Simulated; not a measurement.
# Ba2O6NH3, r2SCAN: a self-consistent calculation at fixed positions

Program: an electronic-structure code (development build), plane waves with its own PAW datasets. The cell is strained, with displaced atoms. It was generated, and needn't be a real material.

## Input

Lengths are in Å, energies in eV and positions fractional. Keys for the starting density, mixing and convergence are left out.

```yaml
crystal:
  lattice:
    - [3.560069, 6.069094, -0.005572]
    - [-3.674791, 6.135329, -0.232586]
    - [0.124989, -0.075705, 3.898913]
  atoms:
    - { symbol: Ba, position: [0.362726, 0.31512, 0.973633] }
    - { symbol: Ba, position: [0.682213, 0.66033, 0.007802] }
    - { symbol: O, position: [0.178154, 0.999843, 0.975521] }
    - { symbol: O, position: [0.006612, 0.820941, 0.000862] }
    - { symbol: O, position: [0.826102, 0.16672, 0.997075] }
    - { symbol: "N", position: [0.996742, 0.000984, 0.99543] }
    - { symbol: O, position: [0.433265, 0.542911, 0.488883] }
    - { symbol: O, position: [0.54216, 0.998586, 0.49781] }
    - { symbol: O, position: [0.995141, 0.453858, 0.529549] }
    - { symbol: H, position: [0.290462, 0.694113, 0.501891] }
    - { symbol: H, position: [0.686495, 0.003041, 0.54594] }
    - { symbol: H, position: [0.985111, 0.306738, 0.502792] }
kpoints:
  mp_grid: { grid: [3, 3, 5], shift: [0.0, 0.5, 0.5] }
magnetization:
  spin_polarized: false
scf:
  occupations: { method: cold, width: 0.1433 }
  lower_state_search: "off"
hamiltonian:
  pseudopotentials: { kind: paw }
  xc: r2scan
basis:
  ecutwfc: 500
```

## Result

- Free energy: -15776.3680 eV per cell, -1314.6973 eV per atom (its zero depends on the PAW datasets)
- Energy extrapolated to zero smearing: -15776.3680 eV per cell
- Valence electrons: 64
- k-points at the start of the run: 23
- Spin: not polarised

Electrons near each atom are the smooth valence density's integral over a sphere (radii in Å: Ba 1.40, O 0.95, N 1.02, H 0.66). The spheres may overlap, only waves up to 11 Å⁻¹ are summed, and the values aren't ionic charges.

| Atom | Electrons |
|---|---|
| Ba 1 | 7.35 |
| Ba 2 | 7.32 |
| O 3 | 5.95 |
| O 4 | 5.98 |
| O 5 | 6.08 |
| N 6 | 6.78 |
| O 7 | 5.74 |
| O 8 | 5.75 |
| O 9 | 5.71 |
| H 10 | 0.84 |
| H 11 | 0.89 |
| H 12 | 0.81 |

Long-wave Fourier components of the smooth valence density, as its integral over the cell times exp(-iG·r), in electrons:

| h k l | d, Å | Re | Im |
|---|---|---|---|
| 0 1 0 | 6.261 | 3.08 | -0.41 |
| 1 0 0 | 6.170 | 2.24 | 0.18 |
| 1 1 0 | 6.098 | 2.58 | 1.23 |
| 0 0 1 | 3.891 | 11.2 | 2.24 |
| 1 -1 0 | 3.611 | 6.78 | 0.69 |
| 1 2 0 | 3.568 | 7.38 | 1.83 |
| 2 1 0 | 3.518 | 8.14 | -5.51 |
| 0 1 -1 | 3.420 | 11.5 | -0.30 |
| 1 0 1 | 3.344 | 13.0 | 2.35 |
| 1 1 -1 | 3.338 | 12.3 | 0.89 |
| 1 0 -1 | 3.241 | 10.9 | -0.26 |
| 1 1 1 | 3.225 | 12.5 | -0.89 |
| 0 1 1 | 3.200 | 13.8 | 0.18 |
| 0 2 0 | 3.131 | 10.6 | -0.84 |

This state isn't known to be the ground state.
